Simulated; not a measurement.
# CrZnSb2O6, a composed functional: a self-consistent calculation at fixed positions

Program: an electronic-structure code (development build), plane waves with its own PAW datasets. The cell is a known structure type with other elements put in, at an estimated volume. It was generated, and needn't be a real material.

## Input

Lengths are in Å, energies in eV and positions fractional. Keys for the starting density, mixing and convergence are left out.

```yaml
crystal:
  lattice:
    - [0.0, 3.85962863, 3.85962863]
    - [3.85962863, 0.0, 3.85962863]
    - [3.85962863, 3.85962863, 0.0]
  atoms:
    - { symbol: Cr, position: [0.0, 0.0, 0.0] }
    - { symbol: Zn, position: [0.5, 0.5, 0.5] }
    - { symbol: Sb, position: [0.25, 0.25, 0.25] }
    - { symbol: Sb, position: [0.75, 0.75, 0.75] }
    - { symbol: O, position: [0.75, 0.25, 0.25] }
    - { symbol: O, position: [0.25, 0.75, 0.25] }
    - { symbol: O, position: [0.25, 0.75, 0.75] }
    - { symbol: O, position: [0.75, 0.25, 0.75] }
    - { symbol: O, position: [0.25, 0.25, 0.75] }
    - { symbol: O, position: [0.75, 0.75, 0.25] }
kpoints:
  mp_grid: { grid: [4, 4, 4], shift: [0.0, 0.0, 0.0] }
magnetization:
  spin_polarized: false
scf:
  occupations: { method: tetrahedron }
  lower_state_search: "off"
hamiltonian:
  pseudopotentials: { kind: paw }
  xc: { exchange: rpbe, correlation: lyp }
basis:
  ecutwfc: 420
```

## Result

- Free energy: -23099.6240 eV per cell, -2309.9624 eV per atom (its zero depends on the PAW datasets)
- Valence electrons: 92
- k-points at the start of the run: 8
- Spin: not polarised

Electrons near each atom are the smooth valence density's integral over a sphere (radii in Å: Cr 1.40, Zn 1.40, Sb 1.40, O 0.95). The spheres may overlap, only waves up to 11 Å⁻¹ are summed, and the values aren't ionic charges.

| Atom | Electrons |
|---|---|
| Cr 1 | 14.52 |
| Zn 2 | 12.72 |
| Sb 3 | 12.53 |
| Sb 4 | 12.53 |
| O 5 | 5.67 |
| O 6 | 5.67 |
| O 7 | 5.67 |
| O 8 | 5.67 |
| O 9 | 5.67 |
| O 10 | 5.67 |

Long-wave Fourier components of the smooth valence density, as its integral over the cell times exp(-iG·r), in electrons:

| h k l | d, Å | Re | Im |
|---|---|---|---|
| 0 0 1 | 4.457 | 1.32 | 0.00 |
| 0 1 0 | 4.457 | 1.32 | 0.00 |
| 1 0 0 | 4.457 | 1.32 | 0.00 |
| 1 1 1 | 4.457 | 1.32 | 0.00 |
| 0 1 1 | 3.860 | 9.50 | 0.00 |
| 1 0 1 | 3.860 | 9.50 | 0.00 |
| 1 1 0 | 3.860 | 9.50 | 0.00 |
| 0 1 -1 | 2.729 | 24.4 | 0.00 |
| 1 0 -1 | 2.729 | 24.4 | 0.00 |
| 1 1 2 | 2.729 | 24.4 | 0.00 |
| 1 2 1 | 2.729 | 24.4 | 0.00 |
| 1 -1 0 | 2.729 | 24.4 | 0.00 |
| 2 1 1 | 2.729 | 24.4 | 0.00 |
| 0 1 2 | 2.327 | 0.37 | 0.00 |

This state isn't known to be the ground state.
